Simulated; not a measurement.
# GaMn3N, PBE: a self-consistent calculation at fixed positions

Program: an electronic-structure code (development build), plane waves with its own PAW datasets. The cell is strained, with displaced atoms. It was generated, and needn't be a real material.

## Input

Lengths are in Å, energies in eV and positions fractional. Keys for the starting density, mixing and convergence are left out.

```yaml
crystal:
  lattice:
    - [3.796677, -0.023452, 0.007505]
    - [-0.023452, 3.82443, 0.050697]
    - [0.007505, 0.050697, 3.912506]
  atoms:
    - { symbol: Ga, position: [0.967778, 0.985243, 0.00764] }
    - { symbol: Mn, position: [0.985966, 0.500011, 0.501333] }
    - { symbol: Mn, position: [0.502765, 0.013413, 0.496588] }
    - { symbol: Mn, position: [0.492395, 0.499632, 0.007198] }
    - { symbol: "N", position: [0.515217, 0.487653, 0.501104] }
kpoints:
  mp_grid: { grid: [5, 5, 5], shift: [0.5, 0.0, 0.0] }
magnetization:
  spin_polarized: false
scf:
  occupations: { method: fermi_dirac }
  lower_state_search: "off"
hamiltonian:
  pseudopotentials: { kind: paw }
  xc: pbe
basis:
  ecutwfc: 420
```

## Result

- Free energy: -15864.3518 eV per cell, -3172.8704 eV per atom (its zero depends on the PAW datasets)
- Energy extrapolated to zero smearing: -15864.2135 eV per cell
- Valence electrons: 63
- k-points at the start of the run: 63
- Spin: not polarised

Electrons near each atom are the smooth valence density's integral over a sphere (radii in Å: Ga 1.40, Mn 1.40, N 1.02). The spheres may overlap, only waves up to 11 Å⁻¹ are summed, and the values aren't ionic charges.

| Atom | Electrons |
|---|---|
| Ga 1 | 12.25 |
| Mn 2 | 15.31 |
| Mn 3 | 15.25 |
| Mn 4 | 15.09 |
| N 5 | 5.29 |

Long-wave Fourier components of the smooth valence density, as the integral over the cell of the density times exp(-iG·r), in electrons:

| h k l | d, Å | Re | Im |
|---|---|---|---|
| 0 0 1 | 3.912 | -5.53 | -1.18 |
| 0 1 0 | 3.823 | -5.51 | -0.39 |
| 1 0 0 | 3.796 | -5.64 | 3.13 |
| 0 1 1 | 2.771 | 1.86 | 1.60 |
| 1 0 1 | 2.730 | 1.74 | 0.23 |
| 1 0 -1 | 2.719 | 1.62 | -0.40 |
| 1 -1 0 | 2.711 | 1.78 | -0.69 |
| 0 1 -1 | 2.699 | 1.78 | 2.13 |
| 1 1 0 | 2.677 | 1.51 | 3.05 |
| 1 -1 -1 | 2.244 | 30.0 | 3.57 |
| 1 1 1 | 2.232 | 29.7 | 1.93 |
| 1 -1 1 | 2.212 | 29.7 | 2.31 |
| 1 1 -1 | 2.188 | 28.9 | 3.08 |
| 0 0 2 | 1.956 | 30.7 | -1.16 |

This state isn't known to be the ground state. Spin polarisation was switched off, and a magnetic state may lie much lower.
